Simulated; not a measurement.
# As2Ag6, PBEsol: a self-consistent calculation at fixed positions

Program: an electronic-structure code (development build), plane waves with its own PAW datasets. The cell is a known structure type with other elements put in, at an estimated volume. It was generated, and needn't be a real material.

## Input

Lengths are in Å, energies in eV and positions fractional. Keys for the starting density, mixing and convergence are left out.

```yaml
crystal:
  lattice:
    - [5.011116, 0.0, 0.0]
    - [-2.505558, 4.339756, 0.0]
    - [0.0, 0.0, 8.846274]
  atoms:
    - { symbol: As, position: [0.3333, 0.6667, 0.25] }
    - { symbol: As, position: [0.6666, 0.3333, 0.75] }
    - { symbol: Ag, position: [0.0, 0.0, 0.25] }
    - { symbol: Ag, position: [0.0, 0.0, 0.75] }
    - { symbol: Ag, position: [0.3333, 0.6667, 0.583] }
    - { symbol: Ag, position: [0.6666, 0.3333, 0.083] }
    - { symbol: Ag, position: [0.3333, 0.6667, 0.917] }
    - { symbol: Ag, position: [0.6667, 0.3334, 0.417] }
kpoints:
  mp_grid: { grid: [4, 4, 2], shift: [0.0, 0.0, 0.0] }
magnetization:
  spin_polarized: false
scf:
  occupations: { method: fermi_dirac }
  lower_state_search: "off"
hamiltonian:
  pseudopotentials: { kind: paw }
  xc: pbesol
basis:
  ecutwfc: 420
```

## Result

- Free energy: -54755.8728 eV per cell, -6844.4841 eV per atom (its zero depends on the PAW datasets)
- Energy extrapolated to zero smearing: -54755.8124 eV per cell
- Valence electrons: 144
- k-points at the start of the run: 20
- Spin: not polarised

Electrons near each atom are the smooth valence density's integral over a sphere (radii in Å: As 1.40, Ag 1.40). The spheres may overlap, only waves up to 11 Å⁻¹ are summed, and the values aren't ionic charges.

| Atom | Electrons |
|---|---|
| As 1 | 13.71 |
| As 2 | 13.71 |
| Ag 3 | 17.85 |
| Ag 4 | 17.85 |
| Ag 5 | 17.84 |
| Ag 6 | 17.84 |
| Ag 7 | 17.84 |
| Ag 8 | 17.84 |

Long-wave Fourier components of the smooth valence density, as its integral over the cell times exp(-iG·r), in electrons:

| h k l | d, Å | Re | Im |
|---|---|---|---|
| 0 0 2 | 4.423 | -24.1 | 0.00 |
| 0 1 0 | 4.340 | -12.1 | 0.00 |
| 1 0 0 | 4.340 | -12.1 | -0.01 |
| 1 -1 0 | 4.340 | -12.1 | -0.01 |
| 0 1 1 | 3.896 | -5.35 | 0.00 |
| 0 1 -1 | 3.896 | 5.37 | -0.01 |
| 1 0 1 | 3.896 | 5.35 | -0.01 |
| 1 0 -1 | 3.896 | -5.37 | 0.00 |
| 1 -1 1 | 3.896 | -5.36 | 0.00 |
| 1 -1 -1 | 3.896 | 5.36 | 0.00 |
| 0 1 2 | 3.098 | -28.6 | 0.00 |
| 0 1 -2 | 3.098 | -28.6 | 0.01 |
| 1 0 2 | 3.098 | -28.6 | 0.01 |
| 1 0 -2 | 3.098 | -28.6 | 0.00 |

This state isn't known to be the ground state.
